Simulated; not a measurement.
# YbP, PBE: a self-consistent calculation at fixed positions

Program: an electronic-structure code (development build), plane waves with its own PAW datasets. The cell matches entry 1539819 of the Crystallography Open Database, at 1.010 times its volume per atom.

## Input

Lengths are in Å, energies in eV and positions fractional. Keys for the starting density, mixing and convergence are left out.

```yaml
crystal:
  lattice:
    - [0.0, 2.784683, 2.784683]
    - [2.784683, 0.0, 2.784683]
    - [2.784683, 2.784683, 0.0]
  atoms:
    - { symbol: Yb, position: [0.5, 0.5, 0.5] }
    - { symbol: P, position: [0.0, 0.0, 0.0] }
kpoints:
  mp_grid: { grid: [6, 6, 6], shift: [0.0, 0.0, 0.0] }
magnetization:
  spin_polarized: false
scf:
  occupations: { method: fermi_dirac }
  lower_state_search: "off"
hamiltonian:
  pseudopotentials: { kind: paw }
  xc: pbe
basis:
  ecutwfc: 420
```

## Result

- Free energy: -14553.1561 eV per cell, -7276.5781 eV per atom (its zero depends on the PAW datasets)
- Energy extrapolated to zero smearing: -14553.0879 eV per cell
- Valence electrons: 29
- k-points at the start of the run: 16
- Spin: not polarised

Electrons near each atom are the smooth valence density's integral over a sphere (radii in Å: Yb 1.40, P 1.39). The spheres may overlap, only waves up to 11 Å⁻¹ are summed, and the values aren't ionic charges.

| Atom | Electrons |
|---|---|
| Yb 1 | 22.07 |
| P 2 | 4.60 |

Long-wave Fourier components of the smooth valence density, as its integral over the cell times exp(-iG·r), in electrons:

| h k l | d, Å | Re | Im |
|---|---|---|---|
| 0 0 1 | 3.216 | -14.9 | 0.00 |
| 0 1 0 | 3.216 | -14.9 | 0.00 |
| 1 0 0 | 3.216 | -14.9 | 0.00 |
| 1 1 1 | 3.216 | -14.9 | 0.00 |
| 0 1 1 | 2.785 | 17.2 | 0.00 |
| 1 0 1 | 2.785 | 17.2 | 0.00 |
| 1 1 0 | 2.785 | 17.2 | 0.00 |
| 0 1 -1 | 1.969 | 11.9 | 0.00 |
| 1 0 -1 | 1.969 | 11.9 | 0.00 |
| 1 1 2 | 1.969 | 11.9 | 0.00 |
| 1 -1 0 | 1.969 | 11.9 | 0.00 |
| 1 2 1 | 1.969 | 11.9 | 0.00 |
| 2 1 1 | 1.969 | 11.9 | 0.00 |
| 0 1 2 | 1.679 | -9.64 | 0.00 |

This state isn't known to be the ground state.
